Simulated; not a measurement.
# TiRh3, a composed functional: a self-consistent calculation at fixed positions

Program: an electronic-structure code (development build), plane waves with its own PAW datasets. The cell is a known structure type with other elements put in, then strained and with its atoms displaced. It was generated, and needn't be a real material.

## Input

Lengths are in Å, energies in eV and positions fractional. Keys for the starting density, mixing and convergence are left out.

```yaml
crystal:
  lattice:
    - [3.639731, -0.048378, -0.005559]
    - [-0.048378, 3.632514, 0.013471]
    - [-0.005559, 0.013471, 3.678277]
  atoms:
    - { symbol: Ti, position: [0.016932, 0.980342, 0.029674] }
    - { symbol: Rh, position: [0.985668, 0.434047, 0.489459] }
    - { symbol: Rh, position: [0.477739, 0.05809, 0.455696] }
    - { symbol: Rh, position: [0.486622, 0.544825, 0.013894] }
kpoints:
  mp_grid: { grid: [5, 5, 5], shift: [0.0, 0.0, 0.5] }
magnetization:
  spin_polarized: false
scf:
  occupations: { method: cold, width: 0.0139 }
  lower_state_search: "off"
hamiltonian:
  pseudopotentials: { kind: paw }
  xc:
    exchange: { pbe: { weight: 1.0, kappa: 1.067, mu: 0.1508 } }
    correlation: pbesol
basis:
  ecutwfc: 420
```

## Result

- Free energy: -21568.3906 eV per cell, -5392.0977 eV per atom (its zero depends on the PAW datasets)
- Energy extrapolated to zero smearing: -21568.3906 eV per cell
- Valence electrons: 63
- k-points at the start of the run: 63
- Spin: not polarised

Electrons near each atom are the smooth valence density's integral over a sphere (radii in Å: Ti 1.40, Rh 1.40). The spheres may overlap, only waves up to 11 Å⁻¹ are summed, and the values aren't ionic charges.

| Atom | Electrons |
|---|---|
| Ti 1 | 11.94 |
| Rh 2 | 17.15 |
| Rh 3 | 17.25 |
| Rh 4 | 17.00 |

Long-wave Fourier components of the smooth valence density, as its integral over the cell times exp(-iG·r), in electrons:

| h k l | d, Å | Re | Im |
|---|---|---|---|
| 0 0 1 | 3.678 | -3.54 | -6.91 |
| 1 0 0 | 3.639 | -3.81 | -2.56 |
| 0 1 0 | 3.631 | -3.23 | -4.86 |
| 1 -1 0 | 2.605 | -2.03 | 0.34 |
| 0 1 1 | 2.594 | -3.30 | 8.08 |
| 1 0 -1 | 2.591 | -2.86 | -2.58 |
| 1 0 1 | 2.583 | -3.84 | 0.47 |
| 0 1 -1 | 2.575 | -1.68 | 12.5 |
| 1 1 0 | 2.537 | -1.63 | -4.10 |
| 1 -1 -1 | 2.133 | 25.6 | 1.83 |
| 1 -1 1 | 2.119 | 23.8 | 3.16 |
| 1 1 1 | 2.091 | 24.9 | 1.37 |
| 1 1 -1 | 2.085 | 24.6 | -0.16 |
| 0 0 2 | 1.839 | 20.3 | 1.24 |

This state isn't known to be the ground state.
